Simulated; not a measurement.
# Cd3Sc, r2SCAN: a self-consistent calculation at fixed positions

Program: an electronic-structure code (development build), plane waves with its own PAW datasets. The cell is a known structure type with other elements put in, at an estimated volume. It was generated, and needn't be a real material.

## Input

Lengths are in Å, energies in eV and positions fractional. Keys for the starting density, mixing and convergence are left out.

```yaml
crystal:
  lattice:
    - [4.234319, 0.0, 0.0]
    - [0.0, 4.234319, 0.0]
    - [0.0, 0.0, 4.234319]
  atoms:
    - { symbol: Cd, position: [0.0, 0.5, 0.5] }
    - { symbol: Cd, position: [0.5, 0.0, 0.5] }
    - { symbol: Cd, position: [0.5, 0.5, 0.0] }
    - { symbol: Sc, position: [0.0, 0.0, 0.0] }
kpoints:
  mp_grid: { grid: [4, 4, 4], shift: [0.0, 0.0, 0.0] }
magnetization:
  spin_polarized: false
scf:
  occupations: { method: cold, width: 0.1605 }
  lower_state_search: "off"
hamiltonian:
  pseudopotentials: { kind: paw }
  xc: r2scan
basis:
  ecutwfc: 500
```

## Result

- Free energy: -26945.5951 eV per cell, -6736.3988 eV per atom (its zero depends on the PAW datasets)
- Energy extrapolated to zero smearing: -26945.5959 eV per cell
- Valence electrons: 71
- k-points at the start of the run: 10
- Spin: not polarised

Electrons near each atom are the smooth valence density's integral over a sphere (radii in Å: Cd 1.40, Sc 1.40). The spheres may overlap, only waves up to 11 Å⁻¹ are summed, and the values aren't ionic charges.

| Atom | Electrons |
|---|---|
| Cd 1 | 18.95 |
| Cd 2 | 18.95 |
| Cd 3 | 18.95 |
| Sc 4 | 9.54 |

Long-wave Fourier components of the smooth valence density, as the integral over the cell of the density times exp(-iG·r), in electrons:

| h k l | d, Å | Re | Im |
|---|---|---|---|
| 0 0 1 | 4.234 | -8.10 | 0.00 |
| 0 1 0 | 4.234 | -8.10 | 0.00 |
| 1 0 0 | 4.234 | -8.10 | 0.00 |
| 0 1 1 | 2.994 | -7.23 | 0.00 |
| 0 1 -1 | 2.994 | -7.23 | 0.00 |
| 1 0 1 | 2.994 | -7.23 | 0.00 |
| 1 0 -1 | 2.994 | -7.23 | 0.00 |
| 1 1 0 | 2.994 | -7.23 | 0.00 |
| 1 -1 0 | 2.994 | -7.23 | 0.00 |
| 1 1 1 | 2.445 | 39.4 | 0.00 |
| 1 1 -1 | 2.445 | 39.4 | 0.00 |
| 1 -1 1 | 2.445 | 39.4 | 0.00 |
| 1 -1 -1 | 2.445 | 39.4 | 0.00 |
| 0 0 2 | 2.117 | 34.0 | 0.00 |

This state isn't known to be the ground state.
